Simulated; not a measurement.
# GaSb, BLYP: a self-consistent calculation at fixed positions

Program: an electronic-structure code (development build), plane waves with its own PAW datasets. The cell is a known structure type with other elements put in, at an estimated volume, with no exact symmetry. It was generated, and needn't be a real material.

## Input

Lengths are in Å, energies in eV and positions fractional. Keys for the starting density, mixing and convergence are left out.

```yaml
crystal:
  lattice:
    - [-0.10869918, 3.19995197, 3.05420638]
    - [2.9967357, -0.01105034, 2.95655754]
    - [3.02605723, 3.13162466, -0.04037186]
  atoms:
    - { symbol: Ga, position: [0.008762, 0.042533, 0.91375] }
    - { symbol: Sb, position: [0.241141, 0.242361, 0.210512] }
kpoints:
  mp_grid: { grid: [5, 5, 5], shift: [0.5, 0.5, 0.0] }
magnetization:
  spin_polarized: false
scf:
  occupations: { method: fermi_dirac }
  lower_state_search: "off"
hamiltonian:
  pseudopotentials: { kind: paw }
  xc: blyp
basis:
  ecutwfc: 420
```

## Result

- Free energy: -10294.3224 eV per cell, -5147.1612 eV per atom (its zero depends on the PAW datasets)
- Energy extrapolated to zero smearing: -10294.3209 eV per cell
- Valence electrons: 28
- k-points at the start of the run: 63
- Spin: not polarised

Electrons near each atom are the smooth valence density's integral over a sphere (radii in Å: Ga 1.40, Sb 1.40). The spheres may overlap, only waves up to 11 Å⁻¹ are summed, and the values aren't ionic charges.

| Atom | Electrons |
|---|---|
| Ga 1 | 12.09 |
| Sb 2 | 13.24 |

Long-wave Fourier components of the smooth valence density, as its integral over the cell times exp(-iG·r), in electrons:

| h k l | d, Å | Re | Im |
|---|---|---|---|
| 1 0 0 | 3.670 | 10.6 | -10.9 |
| 0 0 1 | 3.566 | 11.0 | -4.75 |
| 0 1 0 | 3.515 | 9.96 | -12.6 |
| 1 1 1 | 3.499 | 6.14 | 11.6 |
| 1 0 1 | 3.170 | -0.62 | 1.57 |
| 0 1 1 | 3.063 | 0.18 | -0.15 |
| 1 1 0 | 3.023 | -0.26 | -3.81 |
| 1 -1 0 | 2.231 | 14.0 | 1.64 |
| 2 1 1 | 2.207 | 13.4 | 3.81 |
| 1 0 -1 | 2.201 | 12.6 | -5.46 |
| 1 1 2 | 2.176 | 10.6 | 8.69 |
| 0 1 -1 | 2.169 | 11.4 | -6.62 |
| 1 2 1 | 2.105 | 12.9 | 2.06 |
| 2 0 1 | 1.929 | 4.14 | 7.99 |

This state isn't known to be the ground state.
